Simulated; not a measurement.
# K2NaAlF6, r2SCAN: a self-consistent calculation at fixed positions

Program: an electronic-structure code (development build), plane waves with its own PAW datasets. The cell is a known structure type with other elements put in, at an estimated volume, with no exact symmetry. It was generated, and needn't be a real material.

## Input

Lengths are in Å, energies in eV and positions fractional. Keys for the starting density, mixing and convergence are left out.

```yaml
crystal:
  lattice:
    - [0.0085051, 4.05983106, 4.05426742]
    - [4.04641102, 0.00943457, 4.05333897]
    - [4.04361045, 4.05610204, 0.01223413]
  atoms:
    - { symbol: K, position: [0.217004, 0.259584, 0.312554] }
    - { symbol: K, position: [0.780178, 0.72504, 0.730172] }
    - { symbol: Na, position: [0.529592, 0.524472, 0.442197] }
    - { symbol: Al, position: [0.011942, 0.995898, 0.014181] }
    - { symbol: F, position: [0.802936, 0.235754, 0.220573] }
    - { symbol: F, position: [0.208876, 0.812532, 0.24052] }
    - { symbol: F, position: [0.222076, 0.755083, 0.813992] }
    - { symbol: F, position: [0.771697, 0.234059, 0.772682] }
    - { symbol: F, position: [0.23314, 0.213962, 0.78048] }
    - { symbol: F, position: [0.740928, 0.77266, 0.281958] }
kpoints:
  mp_grid: { grid: [4, 4, 4], shift: [0.5, 0.5, 0.0] }
magnetization:
  spin_polarized: false
scf:
  occupations: { method: cold, width: 0.0689 }
  lower_state_search: "off"
hamiltonian:
  pseudopotentials: { kind: paw }
  xc: r2scan
basis:
  ecutwfc: 500
```

## Result

- Free energy: -9988.8883 eV per cell, -998.8888 eV per atom (its zero depends on the PAW datasets)
- Energy extrapolated to zero smearing: -9988.8883 eV per cell
- Valence electrons: 72
- k-points at the start of the run: 32
- Spin: not polarised

Electrons near each atom are the smooth valence density's integral over a sphere (radii in Å: K 1.40, Na 1.40, Al 1.40, F 0.96). The spheres may overlap, only waves up to 11 Å⁻¹ are summed, and the values aren't ionic charges.

| Atom | Electrons |
|---|---|
| K 1 | 7.86 |
| K 2 | 7.85 |
| Na 3 | 8.82 |
| Al 4 | 4.48 |
| F 5 | 6.81 |
| F 6 | 6.83 |
| F 7 | 6.79 |
| F 8 | 6.76 |
| F 9 | 6.81 |
| F 10 | 6.79 |

Long-wave Fourier components of the smooth valence density, as the integral over the cell of the density times exp(-iG·r), in electrons:

| h k l | d, Å | Re | Im |
|---|---|---|---|
| 1 1 1 | 4.685 | 0.52 | -0.98 |
| 1 0 0 | 4.672 | 2.46 | 1.30 |
| 0 1 0 | 4.670 | -1.51 | 0.75 |
| 0 0 1 | 4.666 | -4.39 | -2.77 |
| 1 0 1 | 4.053 | 8.51 | -1.30 |
| 1 1 0 | 4.048 | 7.96 | -6.43 |
| 0 1 1 | 4.041 | 9.10 | -0.79 |
| 2 1 1 | 2.869 | 5.82 | -3.77 |
| 1 2 1 | 2.864 | 5.74 | -2.36 |
| 1 1 2 | 2.864 | 4.95 | 2.18 |
| 1 -1 0 | 2.860 | 6.92 | -1.12 |
| 0 1 -1 | 2.860 | 5.32 | -1.50 |
| 1 0 -1 | 2.856 | 5.53 | -4.37 |
| 2 1 2 | 2.447 | -7.43 | -1.44 |

This state isn't known to be the ground state.
